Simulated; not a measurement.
# Se8Ge6, r2SCAN: a self-consistent calculation at fixed positions

Program: an electronic-structure code (development build), plane waves with its own PAW datasets. The cell is a known structure type with other elements put in, then strained and with its atoms displaced. It was generated, and needn't be a real material.

## Input

Lengths are in Å, energies in eV and positions fractional. Keys for the starting density, mixing and convergence are left out.

```yaml
crystal:
  lattice:
    - [-4.164224, 4.025927, 4.343479]
    - [4.200851, -3.819393, 4.173573]
    - [4.252124, 3.907294, -4.136946]
  atoms:
    - { symbol: Se, position: [0.239081, 0.228836, 0.194398] }
    - { symbol: Se, position: [0.829368, 0.526402, 0.984045] }
    - { symbol: Se, position: [0.502934, 0.966778, 0.349966] }
    - { symbol: Se, position: [0.99978, 0.841511, 0.468754] }
    - { symbol: Se, position: [0.355824, 0.498335, 0.993336] }
    - { symbol: Se, position: [0.679149, 0.641901, 0.654214] }
    - { symbol: Se, position: [0.969256, 0.34445, 0.515808] }
    - { symbol: Se, position: [0.522175, 0.061521, 0.843016] }
    - { symbol: Ge, position: [0.291657, 0.649475, 0.401634] }
    - { symbol: Ge, position: [0.373195, 0.245493, 0.657125] }
    - { symbol: Ge, position: [0.774876, 0.894144, 0.109476] }
    - { symbol: Ge, position: [0.1278, 0.755417, 0.89934] }
    - { symbol: Ge, position: [0.636591, 0.405983, 0.303762] }
    - { symbol: Ge, position: [0.874865, 0.080225, 0.793367] }
kpoints:
  mp_grid: { grid: [3, 3, 3], shift: [0.0, 0.0, 0.0] }
magnetization:
  spin_polarized: false
scf:
  occupations: { method: tetrahedron }
  lower_state_search: "off"
hamiltonian:
  pseudopotentials: { kind: paw }
  xc: r2scan
total_charge: -2
basis:
  ecutwfc: 500
```

## Result

- Free energy: -69617.3664 eV per cell, -4972.6690 eV per atom (its zero depends on the PAW datasets)
- Valence electrons: 214
- k-points at the start of the run: 14
- Spin: not polarised

Electrons near each atom are the smooth valence density's integral over a sphere (radii in Å: Se 1.40, Ge 1.40). The spheres may overlap, only waves up to 11 Å⁻¹ are summed, and the values aren't ionic charges.

| Atom | Electrons |
|---|---|
| Se 1 | 15.17 |
| Se 2 | 15.14 |
| Se 3 | 15.12 |
| Se 4 | 15.07 |
| Se 5 | 15.09 |
| Se 6 | 15.30 |
| Se 7 | 15.07 |
| Se 8 | 15.24 |
| Ge 9 | 12.74 |
| Ge 10 | 12.91 |
| Ge 11 | 12.67 |
| Ge 12 | 12.64 |
| Ge 13 | 12.99 |
| Ge 14 | 12.70 |

Long-wave Fourier components of the smooth valence density, as its integral over the cell times exp(-iG·r), in electrons:

| h k l | d, Å | Re | Im |
|---|---|---|---|
| 0 1 0 | 6.020 | -4.69 | 1.62 |
| 1 0 -1 | 5.973 | 7.80 | -3.83 |
| 1 0 0 | 5.950 | -7.94 | 5.58 |
| 0 0 1 | 5.843 | -1.68 | 2.17 |
| 1 -1 0 | 5.721 | 8.40 | -8.77 |
| 0 1 -1 | 5.659 | -3.84 | -3.31 |
| 1 1 -1 | 4.254 | 0.43 | 18.5 |
| 1 -1 -1 | 4.226 | 0.77 | 2.64 |
| 1 -1 1 | 3.962 | 10.4 | -1.19 |
| 1 1 0 | 3.511 | -12.5 | 16.6 |
| 0 1 1 | 3.480 | -1.96 | 5.66 |
| 2 0 -1 | 3.465 | -21.5 | -4.86 |
| 2 -1 -1 | 3.411 | 15.6 | 8.56 |
| 1 0 -2 | 3.402 | 22.4 | 0.70 |

This state isn't known to be the ground state.
